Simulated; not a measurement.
# Se2Mo, PBE with spin-orbit coupling: a self-consistent calculation at fixed positions

Program: an electronic-structure code (development build), plane waves with its own PAW datasets. The cell is strained, with displaced atoms. It was generated, and needn't be a real material.

## Input

Lengths are in Å, energies in eV and positions fractional. Keys for the starting density, mixing and convergence are left out.

```yaml
crystal:
  lattice:
    - [3.447397, 0.127789, -0.108839]
    - [-1.61303, 2.719598, 0.100777]
    - [-1.900519, 0.969044, 6.449721]
  atoms:
    - { symbol: Se, position: [0.758423, 0.253634, 0.247037] }
    - { symbol: Mo, position: [0.351481, 0.653841, 0.003659] }
    - { symbol: Se, position: [0.566292, 0.413042, 0.756797] }
kpoints:
  mp_grid: { grid: [6, 7, 3], shift: [0.5, 0.5, 0.5] }
magnetization:
  noncollinear: true
  spin_orbit: true
scf:
  occupations: { method: gaussian, width: 0.1073 }
hamiltonian:
  pseudopotentials: { kind: paw_fr }
  xc: pbe
basis:
  ecutwfc: 420
```

## Result

- Free energy: -15897.1168 eV per cell, -5299.0389 eV per atom (its zero depends on the PAW datasets)
- Energy extrapolated to zero smearing: -15897.1168 eV per cell
- Valence electrons: 46
- k-points at the start of the run: 63
- Spin: spinor wavefunctions, with every site's spin moment under 0.01 μB

Electrons near each atom are the smooth valence density's integral over a sphere (radii in Å: Se 1.40, Mo 1.40). The spheres may overlap, only waves up to 11 Å⁻¹ are summed, and the values aren't ionic charges.

| Atom | Electrons |
|---|---|
| Se 1 | 15.31 |
| Mo 2 | 13.02 |
| Se 3 | 15.26 |

Long-wave Fourier components of the smooth valence density, as its integral over the cell times exp(-iG·r), in electrons:

| h k l | d, Å | Re | Im |
|---|---|---|---|
| 0 0 1 | 6.367 | 12.9 | -0.29 |
| 0 0 2 | 3.183 | -14.3 | 0.17 |
| 1 0 0 | 2.973 | -13.9 | 9.04 |
| 1 0 -1 | 2.920 | -11.1 | 4.59 |
| 1 -1 -1 | 2.823 | -11.3 | -10.0 |
| 0 1 0 | 2.733 | -12.9 | -9.80 |
| 0 1 1 | 2.692 | -8.97 | -3.09 |
| 1 -1 0 | 2.655 | -6.41 | -1.55 |
| 1 0 1 | 2.514 | 1.48 | -13.8 |
| 1 -1 -2 | 2.513 | 1.21 | 12.5 |
| 1 0 -2 | 2.420 | 4.63 | -17.1 |
| 0 1 -1 | 2.362 | 0.73 | 11.8 |
| 0 1 2 | 2.286 | 4.95 | 17.4 |
| 1 -1 1 | 2.194 | 5.79 | 17.9 |

This state isn't known to be the ground state.
